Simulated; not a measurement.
# Pt5Ce, PBE: a self-consistent calculation at fixed positions

Program: an electronic-structure code (development build), plane waves with its own PAW datasets. The cell is strained, with displaced atoms. It was generated, and needn't be a real material.

## Input

Lengths are in Å, energies in eV and positions fractional. Keys for the starting density, mixing and convergence are left out.

```yaml
crystal:
  lattice:
    - [5.36319, -0.01254, 0.022253]
    - [-2.692455, 4.600419, -0.027672]
    - [0.018164, -0.015594, 4.45213]
  atoms:
    - { symbol: Pt, position: [0.507194, 0.966318, 0.550777] }
    - { symbol: Pt, position: [0.4929, 0.473999, 0.519693] }
    - { symbol: Pt, position: [0.027359, 0.565981, 0.463591] }
    - { symbol: Ce, position: [0.992051, 0.058858, 0.9898] }
    - { symbol: Pt, position: [0.329392, 0.664414, 0.96676] }
    - { symbol: Pt, position: [0.6054, 0.31864, 0.965304] }
kpoints:
  mp_grid: { grid: [4, 4, 4], shift: [0.0, 0.5, 0.0] }
magnetization:
  spin_polarized: false
scf:
  occupations: { method: fermi_dirac }
  lower_state_search: "off"
hamiltonian:
  pseudopotentials: { kind: paw }
  xc: pbe
basis:
  ecutwfc: 420
```

## Result

- Free energy: -69192.1116 eV per cell, -11532.0186 eV per atom (its zero depends on the PAW datasets)
- Energy extrapolated to zero smearing: -69191.9722 eV per cell
- Valence electrons: 102
- k-points at the start of the run: 32
- Spin: not polarised

Electrons near each atom are the smooth valence density's integral over a sphere (radii in Å: Pt 1.40, Ce 1.40). The spheres may overlap, only waves up to 11 Å⁻¹ are summed, and the values aren't ionic charges.

| Atom | Electrons |
|---|---|
| Pt 1 | 17.46 |
| Pt 2 | 17.31 |
| Pt 3 | 17.17 |
| Ce 4 | 9.34 |
| Pt 5 | 17.37 |
| Pt 6 | 17.28 |

Long-wave Fourier components of the smooth valence density, as its integral over the cell times exp(-iG·r), in electrons:

| h k l | d, Å | Re | Im |
|---|---|---|---|
| 1 -1 0 | 4.641 | -17.2 | 0.03 |
| 1 0 0 | 4.622 | -25.1 | -5.85 |
| 0 1 0 | 4.594 | -19.5 | 2.93 |
| 0 0 1 | 4.452 | -6.07 | 9.43 |
| 1 -1 1 | 3.230 | 5.29 | 1.09 |
| 1 0 1 | 3.212 | 2.03 | -11.2 |
| 0 1 -1 | 3.208 | 4.20 | -9.92 |
| 1 0 -1 | 3.201 | 2.01 | 9.56 |
| 1 -1 -1 | 3.196 | 7.53 | 3.12 |
| 0 1 1 | 3.186 | 5.89 | -4.77 |
| 2 -1 0 | 2.682 | 10.2 | 5.21 |
| 1 -2 0 | 2.665 | 11.2 | 17.3 |
| 1 1 0 | 2.654 | 13.1 | 9.33 |
| 2 -2 0 | 2.321 | 12.5 | -3.69 |

This state isn't known to be the ground state.
